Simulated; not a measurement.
# Ag8Se4, PBE: a self-consistent calculation at fixed positions

Program: an electronic-structure code (development build), plane waves with its own PAW datasets. The cell is strained, with displaced atoms. It was generated, and needn't be a real material.

## Input

Lengths are in Å, energies in eV and positions fractional. Keys for the starting density, mixing and convergence are left out.

```yaml
crystal:
  lattice:
    - [4.408759, 0.000187, -0.00768]
    - [0.000305, 7.180435, 0.028438]
    - [-0.01377, 0.031269, 7.915741]
  atoms:
    - { symbol: Ag, position: [0.934808, 0.117453, 0.472061] }
    - { symbol: Ag, position: [0.663864, 0.874681, 0.956364] }
    - { symbol: Ag, position: [0.375359, 0.371918, 0.557855] }
    - { symbol: Ag, position: [0.161003, 0.623886, 0.067288] }
    - { symbol: Ag, position: [0.468257, 0.786583, 0.345497] }
    - { symbol: Ag, position: [0.011017, 0.211145, 0.841787] }
    - { symbol: Ag, position: [0.966191, 0.739177, 0.612425] }
    - { symbol: Ag, position: [0.540664, 0.304995, 0.148251] }
    - { symbol: Se, position: [0.115365, 0.019179, 0.150576] }
    - { symbol: Se, position: [0.393578, 0.006212, 0.628166] }
    - { symbol: Se, position: [0.60776, 0.526981, 0.847313] }
    - { symbol: Se, position: [0.907229, 0.526436, 0.334045] }
kpoints:
  mp_grid: { grid: [4, 3, 3], shift: [0.0, 0.0, 0.5] }
magnetization:
  spin_polarized: false
scf:
  occupations: { method: fermi_dirac }
  lower_state_search: "off"
hamiltonian:
  pseudopotentials: { kind: paw }
  xc: pbe
basis:
  ecutwfc: 420
```

## Result

- Free energy: -82600.8677 eV per cell, -6883.4056 eV per atom (its zero depends on the PAW datasets)
- Energy extrapolated to zero smearing: -82600.8566 eV per cell
- Valence electrons: 216
- k-points at the start of the run: 19
- Spin: not polarised

Electrons near each atom are the smooth valence density's integral over a sphere (radii in Å: Ag 1.40, Se 1.40). The spheres may overlap, only waves up to 11 Å⁻¹ are summed, and the values aren't ionic charges.

| Atom | Electrons |
|---|---|
| Ag 1 | 18.07 |
| Ag 2 | 17.96 |
| Ag 3 | 17.97 |
| Ag 4 | 18.07 |
| Ag 5 | 17.99 |
| Ag 6 | 17.87 |
| Ag 7 | 17.97 |
| Ag 8 | 17.91 |
| Se 9 | 14.95 |
| Se 10 | 15.06 |
| Se 11 | 14.96 |
| Se 12 | 15.03 |

Long-wave Fourier components of the smooth valence density, as the integral over the cell of the density times exp(-iG·r), in electrons:

| h k l | d, Å | Re | Im |
|---|---|---|---|
| 0 0 1 | 7.915 | -4.60 | -3.80 |
| 0 1 0 | 7.180 | 2.09 | 3.94 |
| 0 1 1 | 5.339 | 0.73 | 9.04 |
| 0 1 -1 | 5.297 | -12.2 | -1.34 |
| 1 0 0 | 4.409 | 4.16 | -2.99 |
| 0 0 2 | 3.958 | 19.1 | -11.3 |
| 1 0 -1 | 3.857 | 0.40 | 5.25 |
| 1 0 1 | 3.846 | -11.6 | 9.08 |
| 1 1 0 | 3.757 | 3.90 | -6.19 |
| 1 -1 0 | 3.757 | 14.2 | -0.95 |
| 0 2 0 | 3.590 | -2.63 | -4.95 |
| 0 1 2 | 3.478 | 2.72 | -6.30 |
| 0 1 -2 | 3.455 | 14.3 | 14.1 |
| 1 -1 -1 | 3.403 | 4.42 | -12.3 |

This state isn't known to be the ground state.
